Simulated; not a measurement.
# Gd2K4, PBE: a self-consistent calculation at fixed positions

Program: an electronic-structure code (development build), plane waves with its own PAW datasets. The cell is disordered. It was generated, and needn't be a real material.

## Input

Lengths are in Å, energies in eV and positions fractional. Keys for the starting density, mixing and convergence are left out.

```yaml
crystal:
  lattice:
    - [5.756614, -0.031043, -0.088874]
    - [-0.296474, 5.073786, 0.20261]
    - [-0.052319, -0.11432, 6.480819]
  atoms:
    - { symbol: Gd, position: [0.627872, 0.385737, 0.04325] }
    - { symbol: Gd, position: [0.548431, 0.888803, 0.764958] }
    - { symbol: K, position: [0.286131, 0.198325, 0.405251] }
    - { symbol: K, position: [0.791079, 0.459244, 0.513729] }
    - { symbol: K, position: [0.104984, 0.202104, 0.864599] }
    - { symbol: K, position: [0.112481, 0.695577, 0.152307] }
kpoints:
  mp_grid: { grid: [3, 4, 3], shift: [0.0, 0.5, 0.0] }
magnetization:
  spin_polarized: false
scf:
  occupations: { method: fermi_dirac }
  lower_state_search: "off"
hamiltonian:
  pseudopotentials: { kind: paw }
  xc: pbe
basis:
  ecutwfc: 420
```

## Result

- Free energy: -24794.1631 eV per cell, -4132.3605 eV per atom (its zero depends on the PAW datasets)
- Energy extrapolated to zero smearing: -24793.2721 eV per cell
- Valence electrons: 72
- k-points at the start of the run: 18
- Spin: not polarised

Electrons near each atom are the smooth valence density's integral over a sphere (radii in Å: Gd 1.40, K 1.40). The spheres may overlap, only waves up to 11 Å⁻¹ are summed, and the values aren't ionic charges.

| Atom | Electrons |
|---|---|
| Gd 1 | 16.04 |
| Gd 2 | 15.99 |
| K 3 | 7.97 |
| K 4 | 7.98 |
| K 5 | 8.01 |
| K 6 | 7.96 |

Long-wave Fourier components of the smooth valence density, as its integral over the cell times exp(-iG·r), in electrons:

| h k l | d, Å | Re | Im |
|---|---|---|---|
| 0 0 1 | 6.479 | 12.2 | 7.33 |
| 1 0 0 | 5.744 | -13.4 | 6.19 |
| 0 1 0 | 5.075 | -4.58 | -8.60 |
| 1 0 -1 | 4.346 | 1.37 | 13.2 |
| 1 0 1 | 4.252 | -10.3 | -5.73 |
| 0 1 1 | 4.037 | -8.54 | 12.2 |
| 0 1 -1 | 3.954 | 0.36 | -15.1 |
| 1 -1 0 | 3.929 | -4.29 | -10.0 |
| 1 1 0 | 3.688 | -4.84 | -12.1 |
| 1 -1 -1 | 3.408 | 17.5 | -0.69 |
| 1 -1 1 | 3.314 | -19.1 | -4.39 |
| 0 0 2 | 3.239 | 3.07 | 0.62 |
| 1 1 1 | 3.207 | 25.6 | -9.18 |
| 1 1 -1 | 3.203 | 2.09 | 17.0 |

This state isn't known to be the ground state.
